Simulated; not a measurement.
# CuZn, PBE: a self-consistent calculation at fixed positions

Program: an electronic-structure code (development build), plane waves with its own PAW datasets. The cell matches entry 9008814 of the Crystallography Open Database, at 1.030 times its volume per atom.

## Input

Lengths are in Å, energies in eV and positions fractional. Keys for the starting density, mixing and convergence are left out.

```yaml
crystal:
  lattice:
    - [2.973745, 0.0, 0.0]
    - [0.0, 2.973745, 0.0]
    - [0.0, 0.0, 2.973745]
  atoms:
    - { symbol: Cu, position: [0.0, 0.0, 0.0] }
    - { symbol: Zn, position: [0.5, 0.5, 0.5] }
kpoints:
  mp_grid: { grid: [6, 6, 6], shift: [0.0, 0.0, 0.0] }
magnetization:
  spin_polarized: false
scf:
  occupations: { method: fermi_dirac }
  lower_state_search: "off"
hamiltonian:
  pseudopotentials: { kind: paw }
  xc: pbe
basis:
  ecutwfc: 420
```

## Result

- Free energy: -9944.3226 eV per cell, -4972.1613 eV per atom (its zero depends on the PAW datasets)
- Energy extrapolated to zero smearing: -9944.3054 eV per cell
- Valence electrons: 31
- k-points at the start of the run: 20
- Spin: not polarised

Electrons near each atom are the smooth valence density's integral over a sphere (radii in Å: Cu 1.40, Zn 1.40). The spheres may overlap, only waves up to 11 Å⁻¹ are summed, and the values aren't ionic charges.

| Atom | Electrons |
|---|---|
| Cu 1 | 18.77 |
| Zn 2 | 11.59 |

Long-wave Fourier components of the smooth valence density, as its integral over the cell times exp(-iG·r), in electrons:

| h k l | d, Å | Re | Im |
|---|---|---|---|
| 0 0 1 | 2.974 | 6.11 | 0.00 |
| 0 1 0 | 2.974 | 6.11 | 0.00 |
| 1 0 0 | 2.974 | 6.11 | 0.00 |
| 0 1 1 | 2.103 | 18.4 | 0.00 |
| 0 1 -1 | 2.103 | 18.4 | 0.00 |
| 1 0 1 | 2.103 | 18.4 | 0.00 |
| 1 0 -1 | 2.103 | 18.4 | 0.00 |
| 1 1 0 | 2.103 | 18.4 | 0.00 |
| 1 -1 0 | 2.103 | 18.4 | 0.00 |
| 1 1 1 | 1.717 | 4.38 | 0.00 |
| 1 1 -1 | 1.717 | 4.38 | 0.00 |
| 1 -1 1 | 1.717 | 4.38 | 0.00 |
| 1 -1 -1 | 1.717 | 4.38 | 0.00 |
| 0 0 2 | 1.487 | 13.3 | 0.00 |

This state isn't known to be the ground state.
